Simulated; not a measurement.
# Cl2Au4, r2SCAN with spin-orbit coupling: a self-consistent calculation at fixed positions

Program: an electronic-structure code (development build), plane waves with its own PAW datasets. The cell is a known structure type with other elements put in, then strained and with its atoms displaced. It was generated, and needn't be a real material.

## Input

Lengths are in Å, energies in eV and positions fractional. Keys for the starting density, mixing and convergence are left out.

```yaml
crystal:
  lattice:
    - [5.200231, 0.202289, -0.119477]
    - [0.202289, 5.227562, 0.01953]
    - [-0.119477, 0.01953, 5.218516]
  atoms:
    - { symbol: Cl, position: [0.010628, 0.000981, 0.018969] }
    - { symbol: Cl, position: [0.495257, 0.512903, 0.498608] }
    - { symbol: Au, position: [0.249978, 0.257647, 0.255789] }
    - { symbol: Au, position: [0.257949, 0.740365, 0.751104] }
    - { symbol: Au, position: [0.744733, 0.755426, 0.245012] }
    - { symbol: Au, position: [0.749117, 0.257482, 0.753702] }
kpoints:
  mp_grid: { grid: [4, 4, 4], shift: [0.0, 0.0, 0.0] }
magnetization:
  noncollinear: true
  spin_orbit: true
scf:
  occupations: { method: fermi_dirac }
hamiltonian:
  pseudopotentials: { kind: paw_fr }
  xc: r2scan
basis:
  ecutwfc: 500
```

## Result

- Free energy: -54714.8459 eV per cell, -9119.1410 eV per atom (its zero depends on the PAW datasets)
- Energy extrapolated to zero smearing: -54714.8087 eV per cell
- Valence electrons: 90
- k-points at the start of the run: 36
- Spin: spinor wavefunctions, with every site's spin moment under 0.01 μB

Electrons near each atom are the smooth valence density's integral over a sphere (radii in Å: Cl 1.28, Au 1.40). The spheres may overlap, only waves up to 11 Å⁻¹ are summed, and the values aren't ionic charges.

| Atom | Electrons |
|---|---|
| Cl 1 | 6.63 |
| Cl 2 | 6.79 |
| Au 3 | 17.95 |
| Au 4 | 18.00 |
| Au 5 | 17.89 |
| Au 6 | 17.98 |

Long-wave Fourier components of the smooth valence density, as its integral over the cell times exp(-iG·r), in electrons:

| h k l | d, Å | Re | Im |
|---|---|---|---|
| 0 1 0 | 5.216 | -1.93 | 0.44 |
| 0 0 1 | 5.214 | 0.38 | -0.73 |
| 1 0 0 | 5.184 | -1.42 | -0.48 |
| 1 1 0 | 3.829 | 8.62 | -0.30 |
| 1 0 -1 | 3.765 | 8.52 | 1.80 |
| 0 1 1 | 3.706 | 8.45 | -1.43 |
| 0 1 -1 | 3.669 | 8.30 | 2.08 |
| 1 0 1 | 3.594 | 8.12 | 0.21 |
| 1 -1 0 | 3.542 | 8.16 | 2.51 |
| 1 1 -1 | 3.126 | -0.56 | -48.2 |
| 1 1 1 | 3.047 | 1.29 | 47.0 |
| 1 -1 -1 | 2.984 | -1.03 | 46.4 |
| 1 -1 1 | 2.879 | 0.23 | -46.0 |
| 0 2 0 | 2.608 | -35.3 | 0.92 |

This state isn't known to be the ground state.
